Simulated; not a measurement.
# Al, r2SCAN: a self-consistent calculation at fixed positions

Program: an electronic-structure code (development build), plane waves with its own PAW datasets. The system is an isolated atom, molecule or cluster in a periodic box.

## Input

Lengths are in Å, energies in eV and positions fractional. Keys for the starting density, mixing and convergence are left out.

```yaml
crystal:
  lattice:
    - [7.336722, 0.0, 0.0]
    - [0.0, 7.336722, 0.0]
    - [0.0, 0.0, 7.336722]
  atoms:
    - { symbol: Al, position: [0.5, 0.5, 0.5], spin: 2.0 }
kpoints:
  mp_grid: { grid: [1, 1, 1], shift: [0.0, 0.0, 0.0] }
magnetization:
  spin_polarized: true
scf:
  occupations: { method: cold, width: 0.0118 }
hamiltonian:
  pseudopotentials: { kind: paw }
  xc: r2scan
basis:
  ecutwfc: 500
total_charge: -1
```

## Result

- Free energy: -538.7115 eV per cell, -538.7115 eV per atom (its zero depends on the PAW datasets)
- Energy extrapolated to zero smearing: -538.7115 eV per cell
- Valence electrons: 4
- k-points at the start of the run: 1 (the crystal's symmetry wasn't imposed)
- Spin: collinear
- Total spin moment of the cell: about 2.0 μB

Electrons near each atom are the smooth valence density's integral over a sphere (radii in Å: Al 1.40). The spheres may overlap, only waves up to 11 Å⁻¹ are summed, and the values aren't ionic charges. The spin moments are the program's own, from other spheres that don't overlap.

| Atom | Electrons | Spin moment, μB |
|---|---|---|
| Al 1 | 1.63 | 1.88 |

Long-wave Fourier components of the smooth valence density, as its integral over the cell times exp(-iG·r), in electrons:

| h k l | d, Å | Re | Im |
|---|---|---|---|
| 0 0 1 | 7.337 | -2.63 | 0.00 |
| 0 1 0 | 7.337 | -2.63 | 0.00 |
| 1 0 0 | 7.337 | -2.63 | 0.00 |
| 0 1 1 | 5.188 | 1.58 | 0.00 |
| 0 1 -1 | 5.188 | 2.02 | 0.00 |
| 1 0 1 | 5.188 | 2.01 | 0.00 |
| 1 0 -1 | 5.188 | 1.58 | 0.00 |
| 1 1 0 | 5.188 | 1.58 | 0.00 |
| 1 -1 0 | 5.188 | 2.02 | 0.00 |
| 1 1 1 | 4.236 | -1.11 | 0.00 |
| 1 1 -1 | 4.236 | -1.11 | 0.00 |
| 1 -1 1 | 4.236 | -1.68 | 0.00 |
| 1 -1 -1 | 4.236 | -1.11 | 0.00 |
| 0 0 2 | 3.668 | 0.80 | 0.00 |

This state isn't known to be the ground state.
